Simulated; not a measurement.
# WC3O3, a composed functional: a self-consistent calculation at fixed positions

Program: an electronic-structure code (development build), plane waves with its own PAW datasets. The system is an isolated atom, molecule or cluster in a periodic box.

## Input

Lengths are in Å, energies in eV and positions fractional. Keys for the starting density, mixing and convergence are left out.

```yaml
crystal:
  lattice:
    - [11.76329, 0.0, 0.0]
    - [0.0, 12.398345, 0.0]
    - [0.0, 0.0, 10.753497]
  atoms:
    - { symbol: W, position: [0.467809386, 0.474068205, 0.413208079], spin: 1 }
    - { symbol: C, position: [0.555789042, 0.631338804, 0.504566051] }
    - { symbol: O, position: [0.6024191, 0.703351523, 0.544911892] }
    - { symbol: C, position: [0.3707804, 0.398817893, 0.575330017] }
    - { symbol: O, position: [0.312663402, 0.353700138, 0.657976378] }
    - { symbol: C, position: [0.613674238, 0.357520525, 0.36511462] }
    - { symbol: O, position: [0.687336598, 0.296648477, 0.342023622] }
kpoints:
  mp_grid: { grid: [1, 1, 1], shift: [0, 0, 0] }
magnetization:
  spin_polarized: true
scf:
  occupations: { method: fermi_dirac }
hamiltonian:
  pseudopotentials: { kind: paw }
  xc: { exchange: pbesol, correlation: pbesol, exx: { coeff: 0.269 } }
basis:
  ecutwfc: 420
```

## Result

- Free energy: -12713.4907 eV per cell, -1816.2130 eV per atom (its zero depends on the PAW datasets)
- Energy extrapolated to zero smearing: -12713.4907 eV per cell
- Valence electrons: 44
- k-points at the start of the run: 1
- Spin: collinear
- Total spin moment of the cell: about 4.0 μB

Electrons near each atom are the smooth valence density's integral over a sphere (radii in Å: W 1.40, C 1.06, O 0.95). The spheres may overlap, only waves up to 11 Å⁻¹ are summed, and the values aren't ionic charges. The spin moments are the program's own, from other spheres that don't overlap.

| Atom | Electrons | Spin moment, μB |
|---|---|---|
| W 1 | 12.07 | 1.72 |
| C 2 | 4.76 | 0.00 |
| O 3 | 6.00 | 0.04 |
| C 4 | 4.20 | -0.03 |
| O 5 | 5.80 | 0.03 |
| C 6 | 4.57 | 0.00 |
| O 7 | 5.93 | 0.05 |

Long-wave Fourier components of the smooth valence density, as its integral over the cell times exp(-iG·r), in electrons:

| h k l | d, Å | Re | Im |
|---|---|---|---|
| 0 1 0 | 12.398 | -28.2 | -9.50 |
| 1 0 0 | 11.763 | -31.3 | 1.84 |
| 0 0 1 | 10.754 | -32.9 | -6.06 |
| 1 1 0 | 8.534 | 18.1 | 5.75 |
| 1 -1 0 | 8.534 | 25.2 | 0.34 |
| 0 1 1 | 8.124 | 17.0 | 7.86 |
| 0 1 -1 | 8.124 | 26.2 | -1.45 |
| 1 0 1 | 7.937 | 34.4 | 4.28 |
| 1 0 -1 | 7.937 | 15.0 | -7.41 |
| 1 1 1 | 6.684 | -14.2 | -17.7 |
| 1 1 -1 | 6.684 | -12.2 | 13.8 |
| 1 -1 1 | 6.684 | -29.2 | 2.84 |
| 1 -1 -1 | 6.684 | -13.4 | -7.32 |
| 0 2 0 | 6.199 | 0.27 | 12.5 |

This state isn't known to be the ground state.
